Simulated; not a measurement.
# TlSc3B, PBE0: a self-consistent calculation at fixed positions

Program: an electronic-structure code (development build), plane waves with its own PAW datasets. The cell is strained, with displaced atoms. It was generated, and needn't be a real material.

## Input

Lengths are in Å, energies in eV and positions fractional. Keys for the starting density, mixing and convergence are left out.

```yaml
crystal:
  lattice:
    - [4.55138, 0.043774, 0.046513]
    - [0.043774, 4.49649, -0.081229]
    - [0.046513, -0.081229, 4.715411]
  atoms:
    - { symbol: Tl, position: [0.009245, 0.977127, 0.016751] }
    - { symbol: Sc, position: [0.974009, 0.566392, 0.503784] }
    - { symbol: Sc, position: [0.493235, 0.051025, 0.5487] }
    - { symbol: Sc, position: [0.507672, 0.498425, 0.046954] }
    - { symbol: B, position: [0.520729, 0.525458, 0.472833] }
kpoints:
  mp_grid: { grid: [3, 3, 2], shift: [0, 0, 0] }
magnetization:
  spin_polarized: false
scf:
  occupations: { method: fermi_dirac }
hamiltonian:
  pseudopotentials: { kind: paw }
  xc: pbe0
basis:
  ecutwfc: 420
```

## Result

The hybrid ran on the mesh above. Its free energy and density were then corrected to a 4×4×4 mesh, by adding the change that a PBE run showed between the two meshes.

- Free energy: -18010.3368 eV per cell, -3602.0674 eV per atom (its zero depends on the PAW datasets)
- Valence electrons: 49
- k-points at the start of the run: 10
- Spin: not polarised

Electrons near each atom are the smooth valence density's integral over a sphere (radii in Å: Tl 1.40, Sc 1.40, B 1.15). The spheres may overlap, only waves up to 11 Å⁻¹ are summed, and the values aren't ionic charges.

| Atom | Electrons |
|---|---|
| Tl 1 | 11.47 |
| Sc 2 | 9.68 |
| Sc 3 | 9.62 |
| Sc 4 | 9.69 |
| B 5 | 3.18 |

Long-wave Fourier components of the smooth valence density, as its integral over the cell times exp(-iG·r), in electrons:

| h k l | d, Å | Re | Im |
|---|---|---|---|
| 0 0 1 | 4.712 | -0.94 | -1.23 |
| 1 0 0 | 4.550 | -1.08 | 1.19 |
| 0 1 0 | 4.494 | -0.77 | 2.42 |
| 0 1 -1 | 3.312 | 2.21 | -3.23 |
| 1 0 1 | 3.308 | 2.84 | -1.59 |
| 1 0 -1 | 3.240 | 2.50 | -0.85 |
| 1 1 0 | 3.229 | 2.98 | 3.34 |
| 0 1 1 | 3.196 | 3.52 | 3.27 |
| 1 -1 0 | 3.166 | 3.90 | -7.74 |
| 1 1 -1 | 2.678 | 21.4 | 2.02 |
| 1 -1 1 | 2.677 | 20.2 | -0.69 |
| 1 1 1 | 2.651 | 20.0 | -6.43 |
| 1 -1 -1 | 2.581 | 18.6 | 7.43 |
| 0 0 2 | 2.356 | 18.7 | -6.36 |

This state isn't known to be the ground state.
